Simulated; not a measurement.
# Co9Ta3, r2SCAN +U: a self-consistent calculation at fixed positions

Program: an electronic-structure code (development build), plane waves with its own PAW datasets. The cell matches entry 1538487 of the Crystallography Open Database, at 0.990 times its volume per atom.

## Input

Lengths are in Å, energies in eV and positions fractional. Keys for the starting density, mixing and convergence are left out.

```yaml
crystal:
  lattice:
    - [2.584297, 4.476129, 0.0]
    - [-2.584297, 4.476129, 0.0]
    - [-2.584297, 1.49204, 6.268404]
  atoms:
    - { symbol: Co, position: [0.5, 0.5, 0.0] }
    - { symbol: Co, position: [0.0, 0.5, 0.0] }
    - { symbol: Co, position: [0.5, 0.0, 0.0] }
    - { symbol: Co, position: [0.722, 0.556, 0.666] }
    - { symbol: Co, position: [0.722, 0.056, 0.666] }
    - { symbol: Co, position: [0.222, 0.056, 0.666] }
    - { symbol: Co, position: [0.278, 0.444, 0.334] }
    - { symbol: Co, position: [0.778, 0.944, 0.334] }
    - { symbol: Co, position: [0.278, 0.944, 0.334] }
    - { symbol: Ta, position: [0.0, 0.0, 0.0] }
    - { symbol: Ta, position: [0.222, 0.556, 0.666] }
    - { symbol: Ta, position: [0.778, 0.444, 0.334] }
kpoints:
  mp_grid: { grid: [4, 5, 3], shift: [0.5, 0.0, 0.0] }
magnetization:
  spin_polarized: false
scf:
  occupations: { method: gaussian, width: 0.0108 }
  lower_state_search: "off"
hamiltonian:
  pseudopotentials: { kind: paw }
  xc: r2scan
  hubbard:
    projectors: all-electron-ortho-atomic
    sites: [{ species: Ta, l: d, u_eff: 6.36 }]
basis:
  ecutwfc: 500
```

## Result

- Free energy: -75994.1618 eV per cell, -6332.8468 eV per atom (its zero depends on the PAW datasets)
- Energy extrapolated to zero smearing: -75994.1611 eV per cell
- Valence electrons: 192
- k-points at the start of the run: 30
- Spin: not polarised

Electrons near each atom are the smooth valence density's integral over a sphere (radii in Å: Co 1.39, Ta 1.40). The spheres may overlap, only waves up to 11 Å⁻¹ are summed, and the values aren't ionic charges.

| Atom | Electrons |
|---|---|
| Co 1 | 17.14 |
| Co 2 | 17.14 |
| Co 3 | 17.14 |
| Co 4 | 17.15 |
| Co 5 | 17.15 |
| Co 6 | 17.15 |
| Co 7 | 17.15 |
| Co 8 | 17.15 |
| Co 9 | 17.15 |
| Ta 10 | 11.48 |
| Ta 11 | 11.46 |
| Ta 12 | 11.46 |

Eigenvalues of the Hubbard occupation matrices (for one spin):

- Ta 10 5d: 0.30 0.31 0.40 0.50 0.50
- Ta 11 5d: 0.37 0.37 0.41 0.42 0.43
- Ta 12 5d: 0.37 0.37 0.41 0.42 0.43

Long-wave Fourier components of the smooth valence density, as its integral over the cell times exp(-iG·r), in electrons:

| h k l | d, Å | Re | Im |
|---|---|---|---|
| 0 0 1 | 6.268 | -0.43 | 0.00 |
| 0 1 1 | 4.354 | -7.40 | 0.00 |
| 1 0 0 | 4.354 | -7.40 | 0.00 |
| 1 1 0 | 4.354 | -7.40 | 0.00 |
| 0 1 0 | 4.042 | 4.97 | 0.00 |
| 1 0 -1 | 4.042 | 4.97 | 0.00 |
| 1 1 1 | 4.042 | 4.97 | 0.00 |
| 0 1 2 | 3.242 | -15.3 | 0.00 |
| 1 0 1 | 3.242 | -15.3 | 0.00 |
| 1 1 -1 | 3.242 | -15.3 | 0.00 |
| 0 0 2 | 3.134 | 0.69 | 0.00 |
| 0 1 -1 | 2.880 | -15.7 | 0.00 |
| 1 0 -2 | 2.880 | -15.7 | 0.00 |
| 1 1 2 | 2.880 | -15.7 | 0.00 |

This state isn't known to be the ground state.
